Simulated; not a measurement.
# Pd4As4Se4, a composed functional: a self-consistent calculation at fixed positions

Program: an electronic-structure code (development build), plane waves with its own PAW datasets. The cell is a known structure type with other elements put in, at an estimated volume. It was generated, and needn't be a real material.

## Input

Lengths are in Å, energies in eV and positions fractional. Keys for the starting density, mixing and convergence are left out.

```yaml
crystal:
  lattice:
    - [6.062999, 0.0, 0.0]
    - [0.0, 6.062999, 0.0]
    - [0.0, 0.0, 6.062999]
  atoms:
    - { symbol: Pd, position: [0.99618, 0.99618, 0.99618] }
    - { symbol: Pd, position: [0.50382, 0.00382, 0.49618] }
    - { symbol: Pd, position: [0.49618, 0.50382, 0.00382] }
    - { symbol: Pd, position: [0.00382, 0.49618, 0.50382] }
    - { symbol: As, position: [0.62342, 0.62342, 0.62342] }
    - { symbol: As, position: [0.87658, 0.37658, 0.12342] }
    - { symbol: As, position: [0.12342, 0.87658, 0.37658] }
    - { symbol: As, position: [0.37658, 0.12342, 0.87658] }
    - { symbol: Se, position: [0.38203, 0.38203, 0.38203] }
    - { symbol: Se, position: [0.11797, 0.61797, 0.88203] }
    - { symbol: Se, position: [0.88203, 0.11797, 0.61797] }
    - { symbol: Se, position: [0.61797, 0.88203, 0.11797] }
kpoints:
  mp_grid: { grid: [3, 3, 3], shift: [0.5, 0.5, 0.5] }
magnetization:
  spin_polarized: false
scf:
  occupations: { method: fermi_dirac }
  lower_state_search: "off"
hamiltonian:
  pseudopotentials: { kind: paw }
  xc:
    exchange: { pbe: { weight: 1.0, kappa: 0.758, mu: 0.1452 } }
    correlation: { pbe: { weight: 1.0, beta: 0.0425 } }
basis:
  ecutwfc: 420
```

## Result

- Free energy: -68756.4705 eV per cell, -5729.7059 eV per atom (its zero depends on the PAW datasets)
- Energy extrapolated to zero smearing: -68756.3468 eV per cell
- Valence electrons: 196
- k-points at the start of the run: 4
- Spin: not polarised

Electrons near each atom are the smooth valence density's integral over a sphere (radii in Å: Pd 1.40, As 1.40, Se 1.40). The spheres may overlap, only waves up to 11 Å⁻¹ are summed, and the values aren't ionic charges.

| Atom | Electrons |
|---|---|
| Pd 1 | 17.54 |
| Pd 2 | 17.54 |
| Pd 3 | 17.54 |
| Pd 4 | 17.54 |
| As 5 | 14.00 |
| As 6 | 14.00 |
| As 7 | 14.00 |
| As 8 | 14.00 |
| Se 9 | 15.12 |
| Se 10 | 15.12 |
| Se 11 | 15.12 |
| Se 12 | 15.12 |

Long-wave Fourier components of the smooth valence density, as its integral over the cell times exp(-iG·r), in electrons:

| h k l | d, Å | Re | Im |
|---|---|---|---|
| 0 1 1 | 4.287 | 0.00 | 3.13 |
| 0 1 -1 | 4.287 | 0.00 | 3.13 |
| 1 0 1 | 4.287 | 0.00 | 3.13 |
| 1 0 -1 | 4.287 | 0.00 | -3.13 |
| 1 1 0 | 4.287 | 0.00 | 3.13 |
| 1 -1 0 | 4.287 | 0.00 | 3.13 |
| 1 1 1 | 3.501 | 16.8 | -0.42 |
| 1 1 -1 | 3.501 | 16.8 | 0.42 |
| 1 -1 1 | 3.501 | 16.8 | 0.42 |
| 1 -1 -1 | 3.501 | 16.8 | -0.42 |
| 0 0 2 | 3.031 | 51.5 | 0.00 |
| 0 2 0 | 3.031 | 51.5 | 0.00 |
| 2 0 0 | 3.031 | 51.5 | 0.00 |
| 0 1 2 | 2.712 | 0.00 | -1.18 |

This state isn't known to be the ground state.
